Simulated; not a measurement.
# Cd8As11SbI4, r2SCAN: a self-consistent calculation at fixed positions

Program: an electronic-structure code (development build), plane waves with its own PAW datasets. The cell is a crystal's, with a point defect. It was generated, and needn't be a real material.

## Input

Lengths are in Å, energies in eV and positions fractional. Keys for the starting density, mixing and convergence are left out.

```yaml
crystal:
  lattice:
    - [8.256384, 9.399585, -0.009867]
    - [4.162205, -4.7297, -0.060156]
    - [1.504533, -0.050192, -7.687068]
  atoms:
    - { symbol: Cd, position: [0.196282, 0.104064, 0.739846] }
    - { symbol: Cd, position: [0.70795, 0.089844, 0.701486] }
    - { symbol: Cd, position: [0.459056, 0.65838, 0.775154] }
    - { symbol: Cd, position: [0.963122, 0.617955, 0.784733] }
    - { symbol: Cd, position: [0.317552, 0.920289, 0.273803] }
    - { symbol: Cd, position: [0.804254, 0.895878, 0.299112] }
    - { symbol: Cd, position: [0.049189, 0.38795, 0.230747] }
    - { symbol: Cd, position: [0.564578, 0.381692, 0.198018] }
    - { symbol: As, position: [0.091197, 0.079382, 0.036544] }
    - { symbol: As, position: [0.586739, 0.085047, 0.026459] }
    - { symbol: As, position: [0.464512, 0.840822, 0.491308] }
    - { symbol: Sb, position: [0.945312, 0.846596, 0.471842] }
    - { symbol: As, position: [0.400977, 0.921425, 0.966398] }
    - { symbol: As, position: [0.924098, 0.901014, 0.951712] }
    - { symbol: As, position: [0.039413, 0.196598, 0.538114] }
    - { symbol: As, position: [0.534682, 0.149912, 0.525952] }
    - { symbol: As, position: [0.394307, 0.209341, 0.744909] }
    - { symbol: As, position: [0.898962, 0.227191, 0.733113] }
    - { symbol: As, position: [0.111181, 0.782842, 0.248024] }
    - { symbol: As, position: [0.612944, 0.802703, 0.233845] }
    - { symbol: I, position: [0.190723, 0.595752, 0.763144] }
    - { symbol: I, position: [0.682072, 0.625414, 0.758878] }
    - { symbol: I, position: [0.286163, 0.370761, 0.2492] }
    - { symbol: I, position: [0.824081, 0.368042, 0.223704] }
kpoints:
  mp_grid: { grid: [2, 3, 3], shift: [0.0, 0.0, 0.0] }
magnetization:
  spin_polarized: false
scf:
  occupations: { method: fermi_dirac, width: 0.0283 }
  lower_state_search: "off"
hamiltonian:
  pseudopotentials: { kind: paw }
  xc: r2scan
total_charge: 1
basis:
  ecutwfc: 500
```

## Result

- Free energy: -156278.9221 eV per cell, -6511.6218 eV per atom (its zero depends on the PAW datasets)
- Energy extrapolated to zero smearing: -156278.9099 eV per cell
- Valence electrons: 407
- k-points at the start of the run: 10
- Spin: not polarised

Electrons near each atom are the smooth valence density's integral over a sphere (radii in Å: Cd 1.40, As 1.40, Sb 1.40, I 1.40). The spheres may overlap, only waves up to 11 Å⁻¹ are summed, and the values aren't ionic charges.

| Atom | Electrons |
|---|---|
| Cd 1 | 18.81 |
| Cd 2 | 18.75 |
| Cd 3 | 18.90 |
| Cd 4 | 18.90 |
| Cd 5 | 18.77 |
| Cd 6 | 18.95 |
| Cd 7 | 18.86 |
| Cd 8 | 18.72 |
| As 9 | 14.20 |
| As 10 | 14.19 |
| As 11 | 14.50 |
| Sb 12 | 13.37 |
| As 13 | 14.25 |
| As 14 | 14.11 |
| As 15 | 14.37 |
| As 16 | 14.44 |
| As 17 | 14.22 |
| As 18 | 14.32 |
| As 19 | 14.18 |
| As 20 | 14.16 |
| I 21 | 15.12 |
| I 22 | 15.13 |
| I 23 | 15.11 |
| I 24 | 15.13 |

Long-wave Fourier components of the smooth valence density, as its integral over the cell times exp(-iG·r), in electrons:

| h k l | d, Å | Re | Im |
|---|---|---|---|
| 1 0 0 | 12.280 | 4.01 | -0.56 |
| 0 0 1 | 7.675 | 4.08 | 4.75 |
| 1 0 1 | 6.973 | 0.94 | -8.50 |
| 0 1 0 | 6.169 | 52.0 | -1.52 |
| 2 0 0 | 6.140 | 42.0 | -4.04 |
| 1 0 -1 | 6.125 | -2.19 | -3.86 |
| 1 -1 0 | 5.872 | -8.09 | 8.75 |
| 0 1 1 | 5.232 | -4.50 | 3.92 |
| 1 1 0 | 5.212 | -17.8 | -6.93 |
| 2 0 1 | 5.170 | -16.6 | -0.95 |
| 1 -1 -1 | 4.862 | 5.80 | -18.5 |
| 1 1 1 | 4.766 | 9.66 | -3.89 |
| 2 -1 0 | 4.714 | 11.7 | 6.64 |
| 2 0 -1 | 4.491 | 12.5 | -16.8 |

This state isn't known to be the ground state.
